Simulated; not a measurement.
# Rh4Eu2, PBE: a self-consistent calculation at fixed positions

Program: an electronic-structure code (development build), plane waves with its own PAW datasets. The cell matches entry 1524593 of the Crystallography Open Database, at 1.028 times its volume per atom.

## Input

Lengths are in Å, energies in eV and positions fractional. Keys for the starting density, mixing and convergence are left out.

```yaml
crystal:
  lattice:
    - [0.0, 3.795293, 3.795293]
    - [3.795293, 0.0, 3.795293]
    - [3.795293, 3.795293, 0.0]
  atoms:
    - { symbol: Rh, position: [0.625, 0.625, 0.625] }
    - { symbol: Rh, position: [0.125, 0.625, 0.625] }
    - { symbol: Rh, position: [0.625, 0.625, 0.125] }
    - { symbol: Rh, position: [0.625, 0.125, 0.625] }
    - { symbol: Eu, position: [0.0, 0.0, 0.0] }
    - { symbol: Eu, position: [0.25, 0.25, 0.25] }
kpoints:
  mp_grid: { grid: [4, 4, 4], shift: [0.0, 0.0, 0.0] }
magnetization:
  spin_polarized: false
scf:
  occupations: { method: fermi_dirac }
  lower_state_search: "off"
hamiltonian:
  pseudopotentials: { kind: paw }
  xc: pbe
basis:
  ecutwfc: 420
```

## Result

- Free energy: -43135.2474 eV per cell, -7189.2079 eV per atom (its zero depends on the PAW datasets)
- Energy extrapolated to zero smearing: -43134.4541 eV per cell
- Valence electrons: 102
- k-points at the start of the run: 8
- Spin: not polarised

Electrons near each atom are the smooth valence density's integral over a sphere (radii in Å: Rh 1.40, Eu 1.40). The spheres may overlap, only waves up to 11 Å⁻¹ are summed, and the values aren't ionic charges.

| Atom | Electrons |
|---|---|
| Rh 1 | 16.33 |
| Rh 2 | 16.33 |
| Rh 3 | 16.33 |
| Rh 4 | 16.33 |
| Eu 5 | 14.85 |
| Eu 6 | 14.85 |

Long-wave Fourier components of the smooth valence density, as its integral over the cell times exp(-iG·r), in electrons:

| h k l | d, Å | Re | Im |
|---|---|---|---|
| 0 0 1 | 4.382 | -6.59 | 6.59 |
| 0 1 0 | 4.382 | -6.59 | 6.59 |
| 1 0 0 | 4.382 | -6.59 | 6.59 |
| 1 1 1 | 4.382 | -6.59 | -6.59 |
| 0 1 -1 | 2.684 | 17.1 | 0.00 |
| 1 0 -1 | 2.684 | 17.1 | 0.00 |
| 1 1 2 | 2.684 | 17.1 | 0.00 |
| 1 2 1 | 2.684 | 17.1 | 0.00 |
| 1 -1 0 | 2.684 | 17.1 | 0.00 |
| 2 1 1 | 2.684 | 17.1 | 0.00 |
| 0 1 2 | 2.289 | 18.6 | 18.6 |
| 0 2 1 | 2.289 | 18.6 | 18.6 |
| 1 0 2 | 2.289 | 18.6 | 18.6 |
| 1 1 -1 | 2.289 | 18.6 | -18.6 |

This state isn't known to be the ground state.
